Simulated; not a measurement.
# Ti2Cl8, r2SCAN: a self-consistent calculation at fixed positions

Program: an electronic-structure code (development build), plane waves with its own PAW datasets. The cell is a known structure type with other elements put in, at an estimated volume. It was generated, and needn't be a real material.

## Input

Lengths are in Å, energies in eV and positions fractional. Keys for the starting density, mixing and convergence are left out.

```yaml
crystal:
  lattice:
    - [-4.077575, 4.077575, 3.679942]
    - [4.077575, -4.077575, 3.679942]
    - [4.077575, 4.077575, -3.679942]
  atoms:
    - { symbol: Ti, position: [0.0, 0.0, 0.0] }
    - { symbol: Ti, position: [0.75, 0.25, 0.5] }
    - { symbol: Cl, position: [0.196, 0.916, 0.28] }
    - { symbol: Cl, position: [0.666, 0.886, 0.22] }
    - { symbol: Cl, position: [0.636, 0.916, 0.72] }
    - { symbol: Cl, position: [0.666, 0.446, 0.78] }
    - { symbol: Cl, position: [0.554, 0.334, 0.22] }
    - { symbol: Cl, position: [0.084, 0.804, 0.72] }
    - { symbol: Cl, position: [0.114, 0.334, 0.78] }
    - { symbol: Cl, position: [0.084, 0.364, 0.28] }
kpoints:
  mp_grid: { grid: [4, 4, 3], shift: [0.0, 0.0, 0.5] }
magnetization:
  spin_polarized: false
scf:
  occupations: { method: fermi_dirac }
  lower_state_search: "off"
hamiltonian:
  pseudopotentials: { kind: paw }
  xc: r2scan
basis:
  ecutwfc: 500
```

## Result

- Free energy: -13692.3163 eV per cell, -1369.2316 eV per atom (its zero depends on the PAW datasets)
- Energy extrapolated to zero smearing: -13692.3156 eV per cell
- Valence electrons: 80
- k-points at the start of the run: 17
- Spin: not polarised

Electrons near each atom are the smooth valence density's integral over a sphere (radii in Å: Ti 1.40, Cl 1.28). The spheres may overlap, only waves up to 11 Å⁻¹ are summed, and the values aren't ionic charges.

| Atom | Electrons |
|---|---|
| Ti 1 | 10.61 |
| Ti 2 | 10.61 |
| Cl 3 | 6.18 |
| Cl 4 | 6.18 |
| Cl 5 | 6.18 |
| Cl 6 | 6.18 |
| Cl 7 | 6.18 |
| Cl 8 | 6.18 |
| Cl 9 | 6.18 |
| Cl 10 | 6.18 |

Long-wave Fourier components of the smooth valence density, as its integral over the cell times exp(-iG·r), in electrons:

| h k l | d, Å | Re | Im |
|---|---|---|---|
| 0 1 0 | 5.464 | 10.9 | -10.9 |
| 0 1 -1 | 5.464 | 10.9 | 10.9 |
| 1 0 0 | 5.464 | 10.9 | 10.9 |
| 1 0 -1 | 5.464 | 10.9 | -10.9 |
| 1 -1 1 | 4.078 | 18.0 | 0.00 |
| 1 -1 -1 | 4.078 | 18.0 | 0.00 |
| 2 -1 -1 | 3.268 | 2.93 | 2.93 |
| 0 1 1 | 3.268 | 2.93 | 2.93 |
| 0 1 -2 | 3.268 | 2.93 | -2.93 |
| 1 0 1 | 3.268 | 2.93 | -2.93 |
| 1 0 -2 | 3.268 | 2.93 | 2.93 |
| 1 -2 0 | 3.268 | 2.93 | -2.93 |
| 1 -2 1 | 3.268 | 2.93 | 2.93 |
| 2 -1 0 | 3.268 | 2.93 | -2.93 |

This state isn't known to be the ground state.
